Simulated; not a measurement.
# GeAg2S4Ba, PBE: a self-consistent calculation at fixed positions

Program: an electronic-structure code (development build), plane waves with its own PAW datasets. The cell is a crystal's, with a point defect. It was generated, and needn't be a real material. It carries a charge of +1 e.

## Input

Lengths are in Å, energies in eV and positions fractional. Keys for the starting density, mixing and convergence are left out.

```yaml
crystal:
  lattice:
    - [-3.45036, 3.532691, 4.05894]
    - [3.393601, -3.380637, 3.881097]
    - [3.42105, 3.351327, -3.929438]
  atoms:
    - { symbol: Ge, position: [0.516646, 0.526913, 0.012351] }
    - { symbol: Ag, position: [0.749633, 0.216549, 0.510019] }
    - { symbol: S, position: [0.328103, 0.768293, 0.522243] }
    - { symbol: S, position: [0.529424, 0.553088, 0.359404] }
    - { symbol: S, position: [0.449241, 0.82008, 0.974471] }
    - { symbol: S, position: [0.101839, 0.142258, 0.620024] }
    - { symbol: Ag, position: [0.809738, 0.446581, 0.975943] }
    - { symbol: Ba, position: [0.963735, 0.904011, 0.949194] }
kpoints:
  mp_grid: { grid: [4, 4, 4], shift: [0.0, 0.5, 0.0] }
magnetization:
  spin_polarized: false
scf:
  occupations: { method: cold, width: 0.1072 }
  lower_state_search: "off"
hamiltonian:
  pseudopotentials: { kind: paw }
  xc: pbe
total_charge: 1
basis:
  ecutwfc: 420
```

## Result

- Free energy: -29042.4166 eV per cell, -3630.3021 eV per atom (its zero depends on the PAW datasets)
- Energy extrapolated to zero smearing: -29042.4147 eV per cell
- Valence electrons: 85
- k-points at the start of the run: 32
- Spin: not polarised

Electrons near each atom are the smooth valence density's integral over a sphere (radii in Å: Ge 1.40, Ag 1.40, S 1.32, Ba 1.40). The spheres may overlap, only waves up to 11 Å⁻¹ are summed, and the values aren't ionic charges.

| Atom | Electrons |
|---|---|
| Ge 1 | 13.94 |
| Ag 2 | 18.10 |
| S 3 | 5.06 |
| S 4 | 5.48 |
| S 5 | 5.49 |
| S 6 | 5.27 |
| Ag 7 | 18.35 |
| Ba 8 | 7.33 |

Long-wave Fourier components of the smooth valence density, as the integral over the cell of the density times exp(-iG·r), in electrons:

| h k l | d, Å | Re | Im |
|---|---|---|---|
| 1 0 0 | 5.298 | -6.78 | 27.1 |
| 1 0 -1 | 5.206 | -1.56 | -3.43 |
| 0 1 0 | 5.134 | -17.3 | -9.10 |
| 0 1 -1 | 5.104 | -26.4 | 11.3 |
| 1 -1 0 | 4.861 | -6.90 | -3.91 |
| 0 0 1 | 4.822 | 11.5 | 5.48 |
| 1 1 -1 | 3.968 | -9.39 | -13.9 |
| 1 -1 1 | 3.440 | 16.3 | -16.6 |
| 1 -1 -1 | 3.407 | 13.8 | -10.9 |
| 2 0 -1 | 3.131 | 19.1 | 13.5 |
| 1 1 0 | 3.089 | 28.0 | -18.4 |
| 1 1 -2 | 3.039 | 22.8 | -13.6 |
| 0 2 -1 | 3.020 | 33.5 | 19.3 |
| 2 -1 0 | 2.912 | 1.01 | -23.4 |

This state isn't known to be the ground state.
